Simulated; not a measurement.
# CdGd3, HSE06: a self-consistent calculation at fixed positions

Program: an electronic-structure code (development build), plane waves with its own PAW datasets. The cell is a known structure type with other elements put in, at an estimated volume. It was generated, and needn't be a real material.

## Input

Lengths are in Å, energies in eV and positions fractional. Keys for the starting density, mixing and convergence are left out.

```yaml
crystal:
  lattice:
    - [5.919619, 0.0, 0.0]
    - [0.0, 5.919619, 0.0]
    - [0.0, 0.0, 5.919619]
  atoms:
    - { symbol: Cd, position: [0.0, 0.0, 0.0] }
    - { symbol: Gd, position: [0.5, 0.0, 0.5] }
    - { symbol: Gd, position: [0.0, 0.5, 0.5] }
    - { symbol: Gd, position: [0.5, 0.5, 0.0] }
kpoints:
  mp_grid: { grid: [2, 2, 2], shift: [0, 0, 0] }
magnetization:
  spin_polarized: false
scf:
  occupations: { method: fermi_dirac, width: 0.053 }
hamiltonian:
  pseudopotentials: { kind: paw }
  xc: hse06
basis:
  ecutwfc: 420
```

## Result

The hybrid ran on the mesh above. Its free energy and density were then corrected to a 3×3×3 mesh, by adding the change that a PBE run showed between the two meshes.

- Free energy: -36234.3652 eV per cell, -9058.5913 eV per atom (its zero depends on the PAW datasets)
- Valence electrons: 74
- Spin: not polarised

Electrons near each atom are the smooth valence density's integral over a sphere (radii in Å: Cd 1.40, Gd 1.40). The spheres may overlap, only waves up to 11 Å⁻¹ are summed, and the values aren't ionic charges.

| Atom | Electrons |
|---|---|
| Cd 1 | 18.53 |
| Gd 2 | 15.77 |
| Gd 3 | 15.77 |
| Gd 4 | 15.77 |

Long-wave Fourier components of the smooth valence density, as its integral over the cell times exp(-iG·r), in electrons:

| h k l | d, Å | Re | Im |
|---|---|---|---|
| 0 0 1 | 5.920 | 2.67 | 0.00 |
| 0 1 0 | 5.920 | 2.67 | 0.00 |
| 1 0 0 | 5.920 | 2.67 | 0.00 |
| 0 1 1 | 4.186 | 3.00 | 0.00 |
| 0 1 -1 | 4.186 | 2.99 | 0.00 |
| 1 0 1 | 4.186 | 3.00 | 0.00 |
| 1 0 -1 | 4.186 | 2.99 | 0.00 |
| 1 1 0 | 4.186 | 2.99 | 0.00 |
| 1 -1 0 | 4.186 | 3.00 | 0.00 |
| 1 1 1 | 3.418 | 49.4 | 0.00 |
| 1 1 -1 | 3.418 | 49.4 | 0.00 |
| 1 -1 1 | 3.418 | 49.4 | 0.00 |
| 1 -1 -1 | 3.418 | 49.4 | 0.00 |
| 0 0 2 | 2.960 | 45.2 | 0.00 |

This state isn't known to be the ground state.
